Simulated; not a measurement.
# Sr2Sn2Pt4Se8, r2SCAN: a self-consistent calculation at fixed positions

Program: an electronic-structure code (development build), plane waves with its own PAW datasets. The cell is a known structure type with other elements put in, at an estimated volume. It was generated, and needn't be a real material.

## Input

Lengths are in Å, energies in eV and positions fractional. Keys for the starting density, mixing and convergence are left out.

```yaml
crystal:
  lattice:
    - [-10.989607, 0.0, 0.0]
    - [0.0, -5.552017, 3.336506]
    - [0.0, 5.552017, 3.336506]
  atoms:
    - { symbol: Sr, position: [0.0, 0.63985, 0.63985] }
    - { symbol: Sr, position: [0.5, 0.63985, 0.63985] }
    - { symbol: Sn, position: [0.75, 0.3745, 0.07978] }
    - { symbol: Sn, position: [0.25, 0.07978, 0.3745] }
    - { symbol: Pt, position: [0.87152, 0.01201, 0.44133] }
    - { symbol: Pt, position: [0.12848, 0.44133, 0.01201] }
    - { symbol: Pt, position: [0.62848, 0.01201, 0.44133] }
    - { symbol: Pt, position: [0.37152, 0.44133, 0.01201] }
    - { symbol: Se, position: [0.92842, 0.63458, 0.13008] }
    - { symbol: Se, position: [0.07158, 0.13008, 0.63458] }
    - { symbol: Se, position: [0.57158, 0.63458, 0.13008] }
    - { symbol: Se, position: [0.42842, 0.13008, 0.63458] }
    - { symbol: Se, position: [0.75, 0.32628, 0.44406] }
    - { symbol: Se, position: [0.25, 0.44406, 0.32628] }
    - { symbol: Se, position: [0.75, 0.96954, 0.7494] }
    - { symbol: Se, position: [0.25, 0.7494, 0.96954] }
kpoints:
  mp_grid: { grid: [2, 3, 3], shift: [0.0, 0.5, 0.5] }
magnetization:
  spin_polarized: false
scf:
  occupations: { method: fermi_dirac }
  lower_state_search: "off"
hamiltonian:
  pseudopotentials: { kind: paw }
  xc: r2scan
basis:
  ecutwfc: 500
```

## Result

- Free energy: -113168.7312 eV per cell, -7073.0457 eV per atom (its zero depends on the PAW datasets)
- Energy extrapolated to zero smearing: -113168.6176 eV per cell
- Valence electrons: 248
- k-points at the start of the run: 8
- Spin: not polarised

Electrons near each atom are the smooth valence density's integral over a sphere (radii in Å: Sr 1.40, Sn 1.40, Pt 1.40, Se 1.40). The spheres may overlap, only waves up to 11 Å⁻¹ are summed, and the values aren't ionic charges.

| Atom | Electrons |
|---|---|
| Sr 1 | 7.93 |
| Sr 2 | 7.93 |
| Sn 3 | 12.42 |
| Sn 4 | 12.42 |
| Pt 5 | 17.21 |
| Pt 6 | 17.21 |
| Pt 7 | 17.21 |
| Pt 8 | 17.21 |
| Se 9 | 15.30 |
| Se 10 | 15.30 |
| Se 11 | 15.30 |
| Se 12 | 15.30 |
| Se 13 | 15.34 |
| Se 14 | 15.34 |
| Se 15 | 15.22 |
| Se 16 | 15.22 |

Long-wave Fourier components of the smooth valence density, as its integral over the cell times exp(-iG·r), in electrons:

| h k l | d, Å | Re | Im |
|---|---|---|---|
| 0 0 1 | 5.720 | -11.0 | -15.8 |
| 0 1 0 | 5.720 | -11.0 | -15.8 |
| 0 1 -1 | 5.552 | -77.2 | 0.00 |
| 2 0 0 | 5.495 | -32.1 | 0.00 |
| 1 0 1 | 5.074 | 2.74 | -28.0 |
| 1 0 -1 | 5.074 | -2.74 | -28.0 |
| 1 1 0 | 5.074 | -2.74 | 28.0 |
| 1 -1 0 | 5.074 | 2.74 | 28.0 |
| 1 1 -1 | 4.955 | 10.5 | 0.00 |
| 1 -1 1 | 4.955 | -10.5 | 0.00 |
| 2 0 1 | 3.962 | -3.84 | 22.2 |
| 2 0 -1 | 3.962 | -3.84 | -22.2 |
| 2 1 0 | 3.962 | -3.84 | 22.2 |
| 2 -1 0 | 3.962 | -3.84 | -22.2 |

This state isn't known to be the ground state.
